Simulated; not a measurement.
# Nb4S8, r2SCAN: a self-consistent calculation at fixed positions

Program: an electronic-structure code (development build), plane waves with its own PAW datasets. The cell is a crystal's, with a point defect. It was generated, and needn't be a real material.

## Input

Lengths are in Å, energies in eV and positions fractional. Keys for the starting density, mixing and convergence are left out.

```yaml
crystal:
  lattice:
    - [-0.043306, 5.162404, 4.939888]
    - [4.800722, -0.021238, 4.91782]
    - [4.684901, 5.024516, 0.094583]
  atoms:
    - { symbol: Nb, position: [0.616901, 0.606807, 0.595703] }
    - { symbol: Nb, position: [0.180786, 0.599579, 0.604539] }
    - { symbol: Nb, position: [0.609171, 0.607225, 0.177988] }
    - { symbol: Nb, position: [0.601919, 0.183904, 0.608014] }
    - { symbol: S, position: [0.37035, 0.370112, 0.360464] }
    - { symbol: S, position: [0.893967, 0.369269, 0.370642] }
    - { symbol: S, position: [0.360518, 0.3661, 0.903555] }
    - { symbol: S, position: [0.368548, 0.905044, 0.361035] }
    - { symbol: S, position: [0.875879, 0.869242, 0.864803] }
    - { symbol: S, position: [0.402887, 0.864619, 0.868165] }
    - { symbol: S, position: [0.871694, 0.868409, 0.396881] }
    - { symbol: S, position: [0.863773, 0.401552, 0.868137] }
kpoints:
  mp_grid: { grid: [3, 3, 3], shift: [0.0, 0.5, 0.0] }
magnetization:
  spin_polarized: false
scf:
  occupations: { method: fermi_dirac }
  lower_state_search: "off"
hamiltonian:
  pseudopotentials: { kind: paw }
  xc: r2scan
basis:
  ecutwfc: 500
```

## Result

- Free energy: -25512.5742 eV per cell, -2126.0478 eV per atom (its zero depends on the PAW datasets)
- Energy extrapolated to zero smearing: -25512.4298 eV per cell
- Valence electrons: 100
- k-points at the start of the run: 14
- Spin: not polarised

Electrons near each atom are the smooth valence density's integral over a sphere (radii in Å: Nb 1.40, S 1.32). The spheres may overlap, only waves up to 11 Å⁻¹ are summed, and the values aren't ionic charges.

| Atom | Electrons |
|---|---|
| Nb 1 | 11.52 |
| Nb 2 | 11.49 |
| Nb 3 | 11.57 |
| Nb 4 | 11.53 |
| S 5 | 5.61 |
| S 6 | 5.65 |
| S 7 | 5.56 |
| S 8 | 5.51 |
| S 9 | 5.31 |
| S 10 | 5.35 |
| S 11 | 5.33 |
| S 12 | 5.38 |

Long-wave Fourier components of the smooth valence density, as the integral over the cell of the density times exp(-iG·r), in electrons:

| h k l | d, Å | Re | Im |
|---|---|---|---|
| 1 0 0 | 5.743 | -19.8 | 10.5 |
| 0 1 0 | 5.717 | -20.6 | 9.70 |
| 1 1 1 | 5.681 | -19.9 | -10.4 |
| 0 0 1 | 5.537 | -19.9 | 9.13 |
| 1 0 1 | 5.101 | 5.67 | 0.10 |
| 1 1 0 | 4.880 | 4.68 | -0.07 |
| 0 1 1 | 4.762 | 6.85 | 0.33 |
| 2 1 1 | 3.569 | 1.70 | 0.62 |
| 1 -1 0 | 3.539 | 2.50 | -0.99 |
| 0 1 -1 | 3.485 | 2.12 | -0.04 |
| 1 2 1 | 3.435 | 2.01 | 1.25 |
| 1 1 2 | 3.426 | 2.27 | -0.15 |
| 1 0 -1 | 3.382 | 1.80 | -1.10 |
| 2 0 1 | 3.088 | 7.28 | 9.83 |

This state isn't known to be the ground state.
